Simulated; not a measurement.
# OC3SeNBH8, r2SCAN: a self-consistent calculation at fixed positions

Program: an electronic-structure code (development build), plane waves with its own PAW datasets. The system is an isolated atom, molecule or cluster in a periodic box.

## Input

Lengths are in Å, energies in eV and positions fractional. Keys for the starting density, mixing and convergence are left out.

```yaml
crystal:
  lattice:
    - [15.806291, 0.0, 0.0]
    - [0.0, 15.790398, 0.0]
    - [0.0, 0.0, 13.012767]
  atoms:
    - { symbol: O, position: [0.67654218, 0.511420865, 0.525239213] }
    - { symbol: C, position: [0.587455075, 0.526411248, 0.538523144] }
    - { symbol: C, position: [0.537025663, 0.462717432, 0.534292195] }
    - { symbol: Se, position: [0.412865267, 0.467923943, 0.551079475] }
    - { symbol: C, position: [0.381012216, 0.372292722, 0.46780189] }
    - { symbol: "N", position: [0.560193485, 0.612258797, 0.559852376] }
    - { symbol: B, position: [0.517229347, 0.646067249, 0.460565911] }
    - { symbol: H, position: [0.68114947, 0.493885442, 0.453608225] }
    - { symbol: H, position: [0.564283372, 0.400784458, 0.51617344] }
    - { symbol: H, position: [0.31885053, 0.357080164, 0.47841864] }
    - { symbol: H, position: [0.392321618, 0.386550954, 0.387299992] }
    - { symbol: H, position: [0.419842541, 0.31917146, 0.486062972] }
    - { symbol: H, position: [0.515181316, 0.610672666, 0.612700008] }
    - { symbol: H, position: [0.448271577, 0.6347797, 0.444348162] }
    - { symbol: H, position: [0.557884031, 0.68082854, 0.399374901] }
kpoints:
  mp_grid: { grid: [1, 1, 1], shift: [0.0, 0.0, 0.0] }
magnetization:
  spin_polarized: false
scf:
  occupations: { method: fermi_dirac, width: 0.0261 }
  lower_state_search: "off"
hamiltonian:
  pseudopotentials: { kind: paw }
  xc: r2scan
basis:
  ecutwfc: 500
```

## Result

- Free energy: -7468.2144 eV per cell, -497.8810 eV per atom (its zero depends on the PAW datasets)
- Energy extrapolated to zero smearing: -7468.2144 eV per cell
- Valence electrons: 50
- k-points at the start of the run: 1
- Spin: not polarised

Electrons near each atom are the smooth valence density's integral over a sphere (radii in Å: O 0.95, C 1.06, Se 1.40, N 1.02, B 1.15, H 0.66). The spheres may overlap, only waves up to 11 Å⁻¹ are summed, and the values aren't ionic charges.

| Atom | Electrons |
|---|---|
| O 1 | 5.94 |
| C 2 | 4.92 |
| C 3 | 4.54 |
| Se 4 | 15.29 |
| C 5 | 4.57 |
| N 6 | 5.45 |
| B 7 | 3.42 |
| H 8 | 1.03 |
| H 9 | 0.86 |
| H 10 | 0.96 |
| H 11 | 0.88 |
| H 12 | 0.91 |
| H 13 | 1.02 |
| H 14 | 0.86 |
| H 15 | 0.83 |

Long-wave Fourier components of the smooth valence density, as its integral over the cell times exp(-iG·r), in electrons:

| h k l | d, Å | Re | Im |
|---|---|---|---|
| 1 0 0 | 15.806 | -39.7 | -0.96 |
| 0 1 0 | 15.790 | -42.7 | -0.83 |
| 0 0 1 | 13.013 | -46.3 | 6.79 |
| 1 1 0 | 11.171 | 26.7 | -0.29 |
| 1 -1 0 | 11.171 | 40.4 | 0.47 |
| 1 0 1 | 10.046 | 36.2 | -5.02 |
| 1 0 -1 | 10.046 | 37.1 | 6.38 |
| 0 1 1 | 10.042 | 39.3 | -6.06 |
| 0 1 -1 | 10.042 | 39.9 | 8.25 |
| 1 1 1 | 8.476 | -24.6 | 6.03 |
| 1 1 -1 | 8.476 | -24.9 | -5.57 |
| 1 -1 1 | 8.476 | -37.3 | 6.28 |
| 1 -1 -1 | 8.476 | -37.4 | -6.03 |
| 2 0 0 | 7.903 | 17.0 | 4.55 |

This state isn't known to be the ground state.
